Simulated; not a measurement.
# Cl2, r2SCAN: a self-consistent calculation at fixed positions

Program: an electronic-structure code (development build), plane waves with its own PAW datasets. The system is an isolated atom, molecule or cluster in a periodic box.

## Input

Lengths are in Å, energies in eV and positions fractional. Keys for the starting density, mixing and convergence are left out.

```yaml
crystal:
  lattice:
    - [8.82174, 0.0, 0.0]
    - [0.0, 9.840484, 0.0]
    - [0.0, 0.0, 10.557027]
  atoms:
    - { symbol: Cl, position: [0.49781909, 0.555565445, 0.410158026], spin: 1.0 }
    - { symbol: Cl, position: [0.50218091, 0.444434555, 0.589841974], spin: 1.0 }
kpoints:
  mp_grid: { grid: [1, 1, 1], shift: [0.0, 0.0, 0.0] }
magnetization:
  spin_polarized: true
scf:
  occupations: { method: fermi_dirac }
hamiltonian:
  pseudopotentials: { kind: paw }
  xc: r2scan
basis:
  ecutwfc: 500
```

## Result

- Free energy: -2166.7427 eV per cell, -1083.3714 eV per atom (its zero depends on the PAW datasets)
- Energy extrapolated to zero smearing: -2166.7427 eV per cell
- Valence electrons: 14
- k-points at the start of the run: 1
- Spin: collinear, with every site's spin moment under 0.01 μB

Electrons near each atom are the smooth valence density's integral over a sphere (radii in Å: Cl 1.28). The spheres may overlap, only waves up to 11 Å⁻¹ are summed, and the values aren't ionic charges.

| Atom | Electrons |
|---|---|
| Cl 1 | 6.02 |
| Cl 2 | 6.02 |

Long-wave Fourier components of the smooth valence density, as its integral over the cell times exp(-iG·r), in electrons:

| h k l | d, Å | Re | Im |
|---|---|---|---|
| 0 0 1 | 10.557 | -11.2 | 0.00 |
| 0 1 0 | 9.841 | -12.3 | 0.00 |
| 1 0 0 | 8.822 | -12.8 | 0.00 |
| 0 1 1 | 7.198 | 12.0 | 0.00 |
| 0 1 -1 | 7.198 | 7.63 | 0.00 |
| 1 0 1 | 6.769 | 10.2 | 0.00 |
| 1 0 -1 | 6.769 | 10.3 | 0.00 |
| 1 1 0 | 6.569 | 11.3 | 0.00 |
| 1 -1 0 | 6.569 | 11.2 | 0.00 |
| 1 1 1 | 5.577 | -10.9 | 0.00 |
| 1 1 -1 | 5.577 | -7.11 | 0.00 |
| 1 -1 1 | 5.577 | -6.87 | 0.00 |
| 1 -1 -1 | 5.577 | -11.0 | 0.00 |
| 0 0 2 | 5.279 | 4.82 | 0.00 |

This state isn't known to be the ground state.
